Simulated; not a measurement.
# Rb2La2Ti2O8, r2SCAN: a self-consistent calculation at fixed positions

Program: an electronic-structure code (development build), plane waves with its own PAW datasets. The cell is a known structure type with other elements put in, at an estimated volume. It was generated, and needn't be a real material.

## Input

Lengths are in Å, energies in eV and positions fractional. Keys for the starting density, mixing and convergence are left out.

```yaml
crystal:
  lattice:
    - [3.96766953, 0.0, 0.0]
    - [0.0, 3.96766953, 0.0]
    - [0.0, 0.0, 13.91170789]
  atoms:
    - { symbol: Rb, position: [0.25, 0.25, 0.595] }
    - { symbol: Rb, position: [0.75, 0.75, 0.405] }
    - { symbol: La, position: [0.25, 0.25, 0.89446] }
    - { symbol: La, position: [0.75, 0.75, 0.10554] }
    - { symbol: Ti, position: [0.75, 0.75, 0.74203] }
    - { symbol: Ti, position: [0.25, 0.25, 0.25797] }
    - { symbol: O, position: [0.75, 0.25, 0.7723] }
    - { symbol: O, position: [0.25, 0.75, 0.7723] }
    - { symbol: O, position: [0.25, 0.75, 0.2277] }
    - { symbol: O, position: [0.75, 0.25, 0.2277] }
    - { symbol: O, position: [0.25, 0.25, 0.3897] }
    - { symbol: O, position: [0.75, 0.75, 0.6103] }
    - { symbol: O, position: [0.25, 0.25, 0.0681] }
    - { symbol: O, position: [0.75, 0.75, 0.9319] }
kpoints:
  mp_grid: { grid: [5, 5, 2], shift: [0.5, 0.5, 0.0] }
magnetization:
  spin_polarized: false
scf:
  occupations: { method: cold, width: 0.0678 }
  lower_state_search: "off"
hamiltonian:
  pseudopotentials: { kind: paw }
  xc: r2scan
basis:
  ecutwfc: 500
```

## Result

- Free energy: -28666.4332 eV per cell, -2047.6024 eV per atom (its zero depends on the PAW datasets)
- Energy extrapolated to zero smearing: -28666.4332 eV per cell
- Valence electrons: 112
- k-points at the start of the run: 12
- Spin: not polarised

Electrons near each atom are the smooth valence density's integral over a sphere (radii in Å: Rb 1.40, La 1.40, Ti 1.40, O 0.95). The spheres may overlap, only waves up to 11 Å⁻¹ are summed, and the values aren't ionic charges.

| Atom | Electrons |
|---|---|
| Rb 1 | 7.52 |
| Rb 2 | 7.52 |
| La 3 | 8.09 |
| La 4 | 8.09 |
| Ti 5 | 11.56 |
| Ti 6 | 11.56 |
| O 7 | 5.73 |
| O 8 | 5.73 |
| O 9 | 5.73 |
| O 10 | 5.73 |
| O 11 | 5.66 |
| O 12 | 5.66 |
| O 13 | 5.61 |
| O 14 | 5.61 |

Long-wave Fourier components of the smooth valence density, as its integral over the cell times exp(-iG·r), in electrons:

| h k l | d, Å | Re | Im |
|---|---|---|---|
| 0 0 1 | 13.912 | 5.94 | 0.00 |
| 0 0 2 | 6.956 | -23.7 | 0.00 |
| 0 0 3 | 4.637 | -0.36 | 0.00 |
| 0 1 1 | 3.816 | -14.6 | 0.00 |
| 0 1 -1 | 3.816 | 14.6 | 0.00 |
| 1 0 1 | 3.816 | -14.6 | 0.00 |
| 1 0 -1 | 3.816 | 14.6 | 0.00 |
| 0 0 4 | 3.478 | 5.40 | 0.00 |
| 0 1 2 | 3.446 | 4.27 | 0.00 |
| 0 1 -2 | 3.446 | -4.27 | 0.00 |
| 1 0 2 | 3.446 | 4.27 | 0.00 |
| 1 0 -2 | 3.446 | -4.27 | 0.00 |
| 0 1 3 | 3.015 | 12.9 | 0.00 |
| 0 1 -3 | 3.015 | -12.9 | 0.00 |

This state isn't known to be the ground state.
